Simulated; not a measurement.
# Y2Rb2Te8, r2SCAN: a self-consistent calculation at fixed positions

Program: an electronic-structure code (development build), plane waves with its own PAW datasets. The cell is a known structure type with other elements put in, at an estimated volume, with no exact symmetry. It was generated, and needn't be a real material.

## Input

Lengths are in Å, energies in eV and positions fractional. Keys for the starting density, mixing and convergence are left out.

```yaml
crystal:
  lattice:
    - [6.68154042, -0.00866092, 0.00709824]
    - [-0.00866092, 6.70020467, -0.01081331]
    - [0.00928422, -0.01414512, 8.76220167]
  atoms:
    - { symbol: "Y", position: [0.264078, 0.23618, 0.487782] }
    - { symbol: "Y", position: [0.76031, 0.752554, 0.477974] }
    - { symbol: Rb, position: [0.225189, 0.239135, 0.972425] }
    - { symbol: Rb, position: [0.774929, 0.746383, 0.015192] }
    - { symbol: Te, position: [0.620502, 0.110682, 0.285659] }
    - { symbol: Te, position: [0.390507, 0.601655, 0.313937] }
    - { symbol: Te, position: [0.887927, 0.370101, 0.313693] }
    - { symbol: Te, position: [0.073357, 0.897541, 0.297743] }
    - { symbol: Te, position: [0.64663, 0.410273, 0.72516] }
    - { symbol: Te, position: [0.372943, 0.899099, 0.725223] }
    - { symbol: Te, position: [0.935975, 0.117498, 0.696454] }
    - { symbol: Te, position: [0.114185, 0.593603, 0.729452] }
kpoints:
  mp_grid: { grid: [3, 3, 2], shift: [0.5, 0.0, 0.0] }
magnetization:
  spin_polarized: false
scf:
  occupations: { method: fermi_dirac }
  lower_state_search: "off"
hamiltonian:
  pseudopotentials: { kind: paw }
  xc: r2scan
basis:
  ecutwfc: 500
```

## Result

- Free energy: -70244.8672 eV per cell, -5853.7389 eV per atom (its zero depends on the PAW datasets)
- Energy extrapolated to zero smearing: -70244.8276 eV per cell
- Valence electrons: 168
- k-points at the start of the run: 10
- Spin: not polarised

Electrons near each atom are the smooth valence density's integral over a sphere (radii in Å: Y 1.40, Rb 1.40, Te 1.40). The spheres may overlap, only waves up to 11 Å⁻¹ are summed, and the values aren't ionic charges.

| Atom | Electrons |
|---|---|
| Y 1 | 8.83 |
| Y 2 | 8.85 |
| Rb 3 | 7.52 |
| Rb 4 | 7.49 |
| Te 5 | 14.31 |
| Te 6 | 14.18 |
| Te 7 | 14.32 |
| Te 8 | 14.25 |
| Te 9 | 14.14 |
| Te 10 | 14.19 |
| Te 11 | 14.21 |
| Te 12 | 14.18 |

Long-wave Fourier components of the smooth valence density, as its integral over the cell times exp(-iG·r), in electrons:

| h k l | d, Å | Re | Im |
|---|---|---|---|
| 0 0 1 | 8.762 | -34.4 | 0.64 |
| 0 1 0 | 6.700 | 0.48 | -3.22 |
| 1 0 0 | 6.681 | 9.55 | 0.94 |
| 0 1 -1 | 5.331 | -0.41 | 6.19 |
| 1 0 1 | 5.319 | 6.65 | 1.59 |
| 0 1 1 | 5.314 | 0.47 | -1.85 |
| 1 0 -1 | 5.308 | -9.98 | -3.55 |
| 1 -1 0 | 4.737 | -7.17 | -0.68 |
| 1 1 0 | 4.725 | 13.8 | -6.00 |
| 0 0 2 | 4.381 | -56.4 | 15.5 |
| 1 -1 1 | 4.174 | 7.40 | -6.64 |
| 1 -1 -1 | 4.161 | -0.63 | 1.30 |
| 1 1 -1 | 4.160 | -21.1 | 4.58 |
| 1 1 1 | 4.157 | 2.07 | 0.16 |

This state isn't known to be the ground state.
